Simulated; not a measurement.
# La4Sn4Se4, a composed functional: a self-consistent calculation at fixed positions

Program: an electronic-structure code (development build), plane waves with its own PAW datasets. The cell is a known structure type with other elements put in, at an estimated volume. It was generated, and needn't be a real material.

## Input

Lengths are in Å, energies in eV and positions fractional. Keys for the starting density, mixing and convergence are left out.

```yaml
crystal:
  lattice:
    - [7.654568, 0.0, 0.0]
    - [0.0, 4.075813, 0.0]
    - [0.0, 0.0, 10.060823]
  atoms:
    - { symbol: La, position: [0.22219, 0.25, 0.34357] }
    - { symbol: La, position: [0.27781, 0.75, 0.84357] }
    - { symbol: La, position: [0.72219, 0.25, 0.15643] }
    - { symbol: La, position: [0.77781, 0.75, 0.65643] }
    - { symbol: Sn, position: [0.08944, 0.25, 0.03845] }
    - { symbol: Sn, position: [0.41056, 0.75, 0.53845] }
    - { symbol: Sn, position: [0.58944, 0.25, 0.46155] }
    - { symbol: Sn, position: [0.91056, 0.75, 0.96155] }
    - { symbol: Se, position: [0.09344, 0.25, 0.65021] }
    - { symbol: Se, position: [0.40656, 0.75, 0.15021] }
    - { symbol: Se, position: [0.59344, 0.25, 0.84979] }
    - { symbol: Se, position: [0.90656, 0.75, 0.34979] }
kpoints:
  mp_grid: { grid: [3, 5, 2], shift: [0.0, 0.5, 0.5] }
magnetization:
  spin_polarized: false
scf:
  occupations: { method: gaussian, width: 0.0853 }
  lower_state_search: "off"
hamiltonian:
  pseudopotentials: { kind: paw }
  xc:
    exchange: { pbe: { weight: 1.0, kappa: 1.299, mu: 0.1999 } }
    correlation: pbe
basis:
  ecutwfc: 420
```

## Result

- Free energy: -70860.4470 eV per cell, -5905.0372 eV per atom (its zero depends on the PAW datasets)
- Energy extrapolated to zero smearing: -70860.4315 eV per cell
- Valence electrons: 164
- k-points at the start of the run: 6
- Spin: not polarised

Electrons near each atom are the smooth valence density's integral over a sphere (radii in Å: La 1.40, Sn 1.40, Se 1.40). The spheres may overlap, only waves up to 11 Å⁻¹ are summed, and the values aren't ionic charges.

| Atom | Electrons |
|---|---|
| La 1 | 8.27 |
| La 2 | 8.27 |
| La 3 | 8.27 |
| La 4 | 8.27 |
| Sn 5 | 12.58 |
| Sn 6 | 12.58 |
| Sn 7 | 12.58 |
| Sn 8 | 12.58 |
| Se 9 | 15.03 |
| Se 10 | 15.03 |
| Se 11 | 15.03 |
| Se 12 | 15.03 |

Long-wave Fourier components of the smooth valence density, as its integral over the cell times exp(-iG·r), in electrons:

| h k l | d, Å | Re | Im |
|---|---|---|---|
| 1 0 1 | 6.092 | 8.12 | 0.00 |
| 1 0 -1 | 6.092 | 8.12 | 0.00 |
| 0 0 2 | 5.030 | 11.4 | 0.00 |
| 1 0 2 | 4.204 | -14.7 | 0.00 |
| 1 0 -2 | 4.204 | 14.7 | 0.00 |
| 2 0 0 | 3.827 | 15.1 | 0.00 |
| 0 1 1 | 3.778 | 12.5 | 0.00 |
| 0 1 -1 | 3.778 | -12.5 | 0.00 |
| 2 0 1 | 3.577 | 22.4 | 0.00 |
| 2 0 -1 | 3.577 | -22.4 | 0.00 |
| 1 1 1 | 3.388 | 7.14 | 0.00 |
| 1 1 -1 | 3.388 | 7.14 | 0.00 |
| 1 -1 1 | 3.388 | -7.14 | 0.00 |
| 1 -1 -1 | 3.388 | -7.14 | 0.00 |

This state isn't known to be the ground state.
